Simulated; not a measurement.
# Ca2F2Br2, r2SCAN: a self-consistent calculation at fixed positions

Program: an electronic-structure code (development build), plane waves with its own PAW datasets. The cell is a known structure type with other elements put in, at an estimated volume. It was generated, and needn't be a real material.

## Input

Lengths are in Å, energies in eV and positions fractional. Keys for the starting density, mixing and convergence are left out.

```yaml
crystal:
  lattice:
    - [4.155034, 0.0, 0.0]
    - [0.0, 4.155034, 0.0]
    - [0.0, 0.0, 7.007032]
  atoms:
    - { symbol: Ca, position: [0.25, 0.25, 0.2015] }
    - { symbol: Ca, position: [0.75, 0.75, 0.7985] }
    - { symbol: F, position: [0.75, 0.25, 0.0] }
    - { symbol: F, position: [0.25, 0.75, 0.0] }
    - { symbol: Br, position: [0.25, 0.25, 0.6429] }
    - { symbol: Br, position: [0.75, 0.75, 0.3571] }
kpoints:
  mp_grid: { grid: [4, 4, 3], shift: [0.0, 0.0, 0.0] }
magnetization:
  spin_polarized: false
scf:
  occupations: { method: fermi_dirac }
  lower_state_search: "off"
hamiltonian:
  pseudopotentials: { kind: paw }
  xc: r2scan
basis:
  ecutwfc: 500
```

## Result

- Free energy: -10862.1183 eV per cell, -1810.3530 eV per atom (its zero depends on the PAW datasets)
- Energy extrapolated to zero smearing: -10862.1183 eV per cell
- Valence electrons: 48
- k-points at the start of the run: 12
- Spin: not polarised

Electrons near each atom are the smooth valence density's integral over a sphere (radii in Å: Ca 1.40, F 0.96, Br 1.40). The spheres may overlap, only waves up to 11 Å⁻¹ are summed, and the values aren't ionic charges.

| Atom | Electrons |
|---|---|
| Ca 1 | 8.28 |
| Ca 2 | 8.28 |
| F 3 | 6.72 |
| F 4 | 6.72 |
| Br 5 | 6.17 |
| Br 6 | 6.17 |

Long-wave Fourier components of the smooth valence density, as its integral over the cell times exp(-iG·r), in electrons:

| h k l | d, Å | Re | Im |
|---|---|---|---|
| 0 0 1 | 7.007 | 11.2 | 0.00 |
| 0 1 1 | 3.574 | -6.07 | 0.00 |
| 0 1 -1 | 3.574 | 6.07 | 0.00 |
| 1 0 1 | 3.574 | -6.07 | 0.00 |
| 1 0 -1 | 3.574 | 6.07 | 0.00 |
| 0 0 2 | 3.503 | 0.05 | 0.00 |
| 1 1 0 | 2.938 | -5.55 | 0.00 |
| 1 -1 0 | 2.938 | 5.55 | 0.00 |
| 1 1 1 | 2.709 | 10.3 | 0.00 |
| 1 1 -1 | 2.709 | 10.3 | 0.00 |
| 1 -1 1 | 2.709 | -10.3 | 0.00 |
| 1 -1 -1 | 2.709 | -10.3 | 0.00 |
| 0 1 2 | 2.678 | -10.2 | 0.00 |
| 0 1 -2 | 2.678 | 10.2 | 0.00 |

This state isn't known to be the ground state.
